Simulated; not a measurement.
# LaB4, r2SCAN: a self-consistent calculation at fixed positions

Program: an electronic-structure code (development build), plane waves with its own PAW datasets. The cell is a crystal's, with a point defect. It was generated, and needn't be a real material.

## Input

Lengths are in Å, energies in eV and positions fractional. Keys for the starting density, mixing and convergence are left out.

```yaml
crystal:
  lattice:
    - [-0.013627, 3.364886, 3.540257]
    - [3.305931, 0.077464, 3.449166]
    - [3.395484, 3.363348, -0.012089]
  atoms:
    - { symbol: La, position: [0.98216, 0.018931, 0.988667] }
    - { symbol: B, position: [0.466414, 0.502687, 0.515381] }
    - { symbol: B, position: [0.214818, 0.285226, 0.282993] }
    - { symbol: B, position: [0.747352, 0.789351, 0.738219] }
    - { symbol: B, position: [0.118639, 0.614155, 0.568569] }
kpoints:
  mp_grid: { grid: [5, 5, 5], shift: [0.0, 0.5, 0.5] }
magnetization:
  spin_polarized: false
scf:
  occupations: { method: fermi_dirac }
  lower_state_search: "off"
hamiltonian:
  pseudopotentials: { kind: paw }
  xc: r2scan
basis:
  ecutwfc: 500
```

## Result

- Free energy: -6884.3063 eV per cell, -1376.8613 eV per atom (its zero depends on the PAW datasets)
- Energy extrapolated to zero smearing: -6884.2681 eV per cell
- Valence electrons: 23
- k-points at the start of the run: 63
- Spin: not polarised

Electrons near each atom are the smooth valence density's integral over a sphere (radii in Å: La 1.40, B 1.15). The spheres may overlap, only waves up to 11 Å⁻¹ are summed, and the values aren't ionic charges.

| Atom | Electrons |
|---|---|
| La 1 | 8.20 |
| B 2 | 2.73 |
| B 3 | 2.16 |
| B 4 | 2.74 |
| B 5 | 3.64 |

Long-wave Fourier components of the smooth valence density, as its integral over the cell times exp(-iG·r), in electrons:

| h k l | d, Å | Re | Im |
|---|---|---|---|
| 0 0 1 | 3.955 | 1.61 | 1.62 |
| 1 0 0 | 3.954 | 5.81 | -1.02 |
| 1 1 1 | 3.938 | 3.31 | -1.85 |
| 0 1 0 | 3.818 | 2.33 | 0.79 |
| 1 1 0 | 3.499 | 3.20 | 2.42 |
| 0 1 1 | 3.356 | 4.09 | -1.11 |
| 1 0 1 | 3.324 | 2.37 | 2.41 |
| 1 0 -1 | 2.460 | 3.94 | 0.99 |
| 2 1 1 | 2.439 | 4.00 | 0.19 |
| 1 1 2 | 2.389 | 5.48 | 0.71 |
| 1 2 1 | 2.386 | 5.60 | -0.18 |
| 0 1 -1 | 2.382 | 5.58 | -0.94 |
| 1 -1 0 | 2.335 | 3.31 | 1.23 |
| 2 1 0 | 2.119 | 1.57 | 0.41 |

This state isn't known to be the ground state.
